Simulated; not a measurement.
# Cs, r2SCAN: a self-consistent calculation at fixed positions

Program: an electronic-structure code (development build), plane waves with its own PAW datasets. The system is an isolated atom, molecule or cluster in a periodic box.

## Input

Lengths are in Å, energies in eV and positions fractional. Keys for the starting density, mixing and convergence are left out.

```yaml
crystal:
  lattice:
    - [7.67674, 0.0, 0.0]
    - [0.0, 7.67674, 0.0]
    - [0.0, 0.0, 7.67674]
  atoms:
    - { symbol: Cs, position: [0.5, 0.5, 0.5], spin: 1.0 }
kpoints:
  mp_grid: { grid: [1, 1, 1], shift: [0.0, 0.0, 0.0] }
magnetization:
  spin_polarized: true
scf:
  occupations: { method: fermi_dirac }
hamiltonian:
  pseudopotentials: { kind: paw }
  xc: r2scan
basis:
  ecutwfc: 500
```

## Result

- Free energy: -5685.9615 eV per cell, -5685.9615 eV per atom (its zero depends on the PAW datasets)
- Energy extrapolated to zero smearing: -5685.9421 eV per cell
- Valence electrons: 9
- k-points at the start of the run: 1
- Spin: collinear
- Total spin moment of the cell: about 0.9 μB

Electrons near each atom are the smooth valence density's integral over a sphere (radii in Å: Cs 1.40). The spheres may overlap, only waves up to 11 Å⁻¹ are summed, and the values aren't ionic charges. The spin moments are the program's own, from other spheres that don't overlap.

| Atom | Electrons | Spin moment, μB |
|---|---|---|
| Cs 1 | 6.65 | 0.51 |

Long-wave Fourier components of the smooth valence density, as its integral over the cell times exp(-iG·r), in electrons:

| h k l | d, Å | Re | Im |
|---|---|---|---|
| 0 0 1 | 7.677 | -7.09 | 0.00 |
| 0 1 0 | 7.677 | -7.09 | 0.00 |
| 1 0 0 | 7.677 | -7.09 | 0.00 |
| 0 1 1 | 5.428 | 5.99 | 0.00 |
| 0 1 -1 | 5.428 | 5.99 | 0.00 |
| 1 0 1 | 5.428 | 5.99 | 0.00 |
| 1 0 -1 | 5.428 | 5.99 | 0.00 |
| 1 1 0 | 5.428 | 5.99 | 0.00 |
| 1 -1 0 | 5.428 | 5.99 | 0.00 |
| 1 1 1 | 4.432 | -5.15 | 0.00 |
| 1 1 -1 | 4.432 | -5.15 | 0.00 |
| 1 -1 1 | 4.432 | -5.15 | 0.00 |
| 1 -1 -1 | 4.432 | -5.15 | 0.00 |
| 0 0 2 | 3.838 | 4.46 | 0.00 |

This state isn't known to be the ground state.
